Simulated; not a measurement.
# F6NiSn, r2SCAN +U: a self-consistent calculation at fixed positions

Program: an electronic-structure code (development build), plane waves with its own PAW datasets. The cell is a known structure type with other elements put in, then strained and with its atoms displaced. It was generated, and needn't be a real material.

## Input

Lengths are in Å, energies in eV and positions fractional. Keys for the starting density, mixing and convergence are left out.

```yaml
crystal:
  lattice:
    - [2.401671, 4.243419, -0.092661]
    - [-2.575582, 4.343827, 0.028388]
    - [-2.626312, 1.448086, 4.483825]
  atoms:
    - { symbol: F, position: [0.431095, 0.550717, 0.249288] }
    - { symbol: F, position: [0.013899, 0.181446, 0.256711] }
    - { symbol: F, position: [0.803329, 0.757323, 0.257364] }
    - { symbol: F, position: [0.562577, 0.467134, 0.741977] }
    - { symbol: F, position: [0.968935, 0.831006, 0.748885] }
    - { symbol: F, position: [0.198562, 0.223735, 0.748314] }
    - { symbol: Ni, position: [0.4832, 0.013959, 0.489782] }
    - { symbol: Sn, position: [0.992606, 0.009154, 0.992453] }
kpoints:
  mp_grid: { grid: [5, 5, 4], shift: [0.0, 0.5, 0.5] }
magnetization:
  spin_polarized: true
scf:
  occupations: { method: fermi_dirac }
hamiltonian:
  pseudopotentials: { kind: paw }
  xc: r2scan
  hubbard: { projectors: atomic, sites: [{ species: Ni, l: d, u_eff: 1.98 }] }
basis:
  ecutwfc: 500
```

## Result

- Free energy: -16743.3292 eV per cell, -2092.9161 eV per atom (its zero depends on the PAW datasets)
- Energy extrapolated to zero smearing: -16743.3292 eV per cell
- Valence electrons: 74
- k-points at the start of the run: 50
- Spin: collinear
- Total spin moment of the cell: about 2.0 μB

Electrons near each atom are the smooth valence density's integral over a sphere (radii in Å: F 0.96, Ni 1.38, Sn 1.40). The spheres may overlap, only waves up to 11 Å⁻¹ are summed, and the values aren't ionic charges. The spin moments are the program's own, from other spheres that don't overlap.

| Atom | Electrons | Spin moment, μB |
|---|---|---|
| F 1 | 6.77 | 0.02 |
| F 2 | 6.75 | 0.03 |
| F 3 | 6.74 | 0.02 |
| F 4 | 6.79 | 0.02 |
| F 5 | 6.77 | 0.02 |
| F 6 | 6.78 | 0.02 |
| Ni 7 | 16.66 | 1.79 |
| Sn 8 | 13.12 | 0.00 |

Eigenvalues of the Hubbard occupation matrices (spin up; spin down):

- Ni 7 3d: 1.00 1.00 1.00 1.00 1.00; 0.10 0.12 1.00 1.00 1.00

Long-wave Fourier components of the smooth valence density, as the integral over the cell of the density times exp(-iG·r), in electrons:

| h k l | d, Å | Re | Im |
|---|---|---|---|
| 0 0 1 | 4.430 | -5.94 | -0.50 |
| 0 1 1 | 4.203 | -0.41 | 1.31 |
| 1 1 0 | 4.103 | -0.06 | -1.35 |
| 1 0 0 | 3.970 | -0.14 | -0.70 |
| 1 0 -1 | 3.650 | 18.5 | 0.52 |
| 0 1 0 | 3.599 | 18.4 | -1.24 |
| 1 1 1 | 3.578 | 18.7 | 1.70 |
| 0 1 2 | 2.692 | 23.9 | 1.06 |
| 1 1 -1 | 2.648 | 23.5 | -0.88 |
| 1 0 1 | 2.551 | 22.9 | 2.29 |
| 1 2 1 | 2.524 | 5.34 | -0.80 |
| 1 -1 -1 | 2.485 | 6.40 | 0.66 |
| 2 1 0 | 2.436 | 5.63 | 1.66 |
| 1 0 -2 | 2.302 | -8.70 | -1.20 |

This state isn't known to be the ground state.
